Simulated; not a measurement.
# S2Ni2, a composed functional: a self-consistent calculation at fixed positions

Program: an electronic-structure code (development build), plane waves with its own PAW datasets. The cell is a known structure type with other elements put in, at an estimated volume. It was generated, and needn't be a real material.

## Input

Lengths are in Å, energies in eV and positions fractional. Keys for the starting density, mixing and convergence are left out.

```yaml
crystal:
  lattice:
    - [2.49263, 4.98526, 2.49263]
    - [2.49263, 0.0, 2.49263]
    - [-2.49263, 0.0, 2.49263]
  atoms:
    - { symbol: S, position: [0.0, 0.5, 0.5] }
    - { symbol: S, position: [0.5, 0.5, 0.0] }
    - { symbol: Ni, position: [0.0, 0.0, 0.0] }
    - { symbol: Ni, position: [0.5, 0.0, 0.5] }
kpoints:
  mp_grid: { grid: [4, 6, 5], shift: [0.0, 0.5, 0.0] }
magnetization:
  spin_polarized: false
scf:
  occupations: { method: fermi_dirac }
hamiltonian:
  pseudopotentials: { kind: paw }
  xc: { exchange: { rpbe: 0.37, pbe: 0.63 }, correlation: lyp }
basis:
  ecutwfc: 420
```

## Result

- Free energy: -13493.3571 eV per cell, -3373.3393 eV per atom (its zero depends on the PAW datasets)
- Energy extrapolated to zero smearing: -13493.2930 eV per cell
- Valence electrons: 48
- k-points at the start of the run: 36
- Spin: not polarised

Electrons near each atom are the smooth valence density's integral over a sphere (radii in Å: S 1.32, Ni 1.38). The spheres may overlap, only waves up to 11 Å⁻¹ are summed, and the values aren't ionic charges.

| Atom | Electrons |
|---|---|
| S 1 | 5.33 |
| S 2 | 5.33 |
| Ni 3 | 17.46 |
| Ni 4 | 17.46 |

Long-wave Fourier components of the smooth valence density, as the integral over the cell of the density times exp(-iG·r), in electrons:

| h k l | d, Å | Re | Im |
|---|---|---|---|
| 0 1 0 | 2.878 | 21.8 | 0.00 |
| 1 0 1 | 2.878 | 21.8 | 0.00 |
| 1 0 -1 | 2.878 | 21.8 | 0.00 |
| 2 1 0 | 2.878 | 21.8 | 0.00 |
| 1 1 1 | 2.493 | 28.1 | 0.00 |
| 1 1 -1 | 2.493 | 28.1 | 0.00 |
| 2 0 0 | 2.493 | 28.1 | 0.00 |
| 0 0 2 | 1.763 | 19.5 | 0.00 |
| 1 -1 1 | 1.763 | 19.5 | 0.00 |
| 1 -1 -1 | 1.763 | 19.5 | 0.00 |
| 2 2 0 | 1.763 | 19.5 | 0.00 |
| 3 1 1 | 1.763 | 19.5 | 0.00 |
| 3 1 -1 | 1.763 | 19.5 | 0.00 |
| 0 1 2 | 1.503 | 15.8 | 0.00 |

This state isn't known to be the ground state. Spin polarisation was switched off, and a magnetic state may lie much lower.
